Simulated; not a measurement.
# ReO6Ba2Rb, RPBE with spin-orbit coupling: a self-consistent calculation at fixed positions

Program: an electronic-structure code (development build), plane waves with its own PAW datasets. The cell is a known structure type with other elements put in, then strained and with its atoms displaced. It was generated, and needn't be a real material.

## Input

Lengths are in Å, energies in eV and positions fractional. Keys for the starting density, mixing and convergence are left out.

```yaml
crystal:
  lattice:
    - [0.007088, 4.397755, 4.393833]
    - [4.404854, 0.002079, 4.398842]
    - [4.403963, 4.401873, 0.002969]
  atoms:
    - { symbol: Re, position: [0.000215, 0.00064, 0.999273] }
    - { symbol: O, position: [0.762025, 0.247074, 0.228903] }
    - { symbol: O, position: [0.243075, 0.764622, 0.224401] }
    - { symbol: O, position: [0.230921, 0.768618, 0.758011] }
    - { symbol: O, position: [0.769043, 0.225765, 0.782955] }
    - { symbol: O, position: [0.225237, 0.230855, 0.766658] }
    - { symbol: O, position: [0.765216, 0.767784, 0.243688] }
    - { symbol: Ba, position: [0.239726, 0.245018, 0.262045] }
    - { symbol: Ba, position: [0.752382, 0.74381, 0.747567] }
    - { symbol: Rb, position: [0.499533, 0.499783, 0.502044] }
kpoints:
  mp_grid: { grid: [4, 4, 4], shift: [0.0, 0.0, 0.0] }
magnetization:
  noncollinear: true
  spin_orbit: true
scf:
  occupations: { method: fermi_dirac }
hamiltonian:
  pseudopotentials: { kind: paw_fr }
  xc: rpbe
basis:
  ecutwfc: 420
```

## Result

- Free energy: -29528.6166 eV per cell, -2952.8617 eV per atom (its zero depends on the PAW datasets)
- Energy extrapolated to zero smearing: -29528.6142 eV per cell
- Valence electrons: 80
- k-points at the start of the run: 36
- Spin: spinor wavefunctions, with every site's spin moment under 0.01 μB

Electrons near each atom are the smooth valence density's integral over a sphere (radii in Å: Re 1.40, O 0.95, Ba 1.40, Rb 1.40). The spheres may overlap, only waves up to 11 Å⁻¹ are summed, and the values aren't ionic charges.

| Atom | Electrons |
|---|---|
| Re 1 | 13.70 |
| O 2 | 5.59 |
| O 3 | 5.60 |
| O 4 | 5.59 |
| O 5 | 5.63 |
| O 6 | 5.62 |
| O 7 | 5.60 |
| Ba 8 | 7.30 |
| Ba 9 | 7.30 |
| Rb 10 | 7.87 |

Long-wave Fourier components of the smooth valence density, as its integral over the cell times exp(-iG·r), in electrons:

| h k l | d, Å | Re | Im |
|---|---|---|---|
| 1 1 1 | 5.083 | 9.09 | 0.00 |
| 0 1 0 | 5.080 | 8.16 | -0.02 |
| 0 0 1 | 5.079 | 8.08 | 0.09 |
| 1 0 0 | 5.072 | 8.71 | 0.01 |
| 0 1 1 | 4.401 | 16.3 | -0.26 |
| 1 0 1 | 4.399 | 16.6 | 1.32 |
| 1 1 0 | 4.395 | 16.6 | -1.45 |
| 1 1 2 | 3.113 | 11.3 | -0.40 |
| 1 2 1 | 3.113 | 11.2 | 0.68 |
| 0 1 -1 | 3.110 | 11.3 | -1.16 |
| 1 -1 0 | 3.109 | 11.0 | 0.14 |
| 2 1 1 | 3.108 | 11.4 | 1.03 |
| 1 0 -1 | 3.107 | 11.0 | -0.10 |
| 1 2 2 | 2.656 | 4.61 | -0.03 |

This state isn't known to be the ground state.
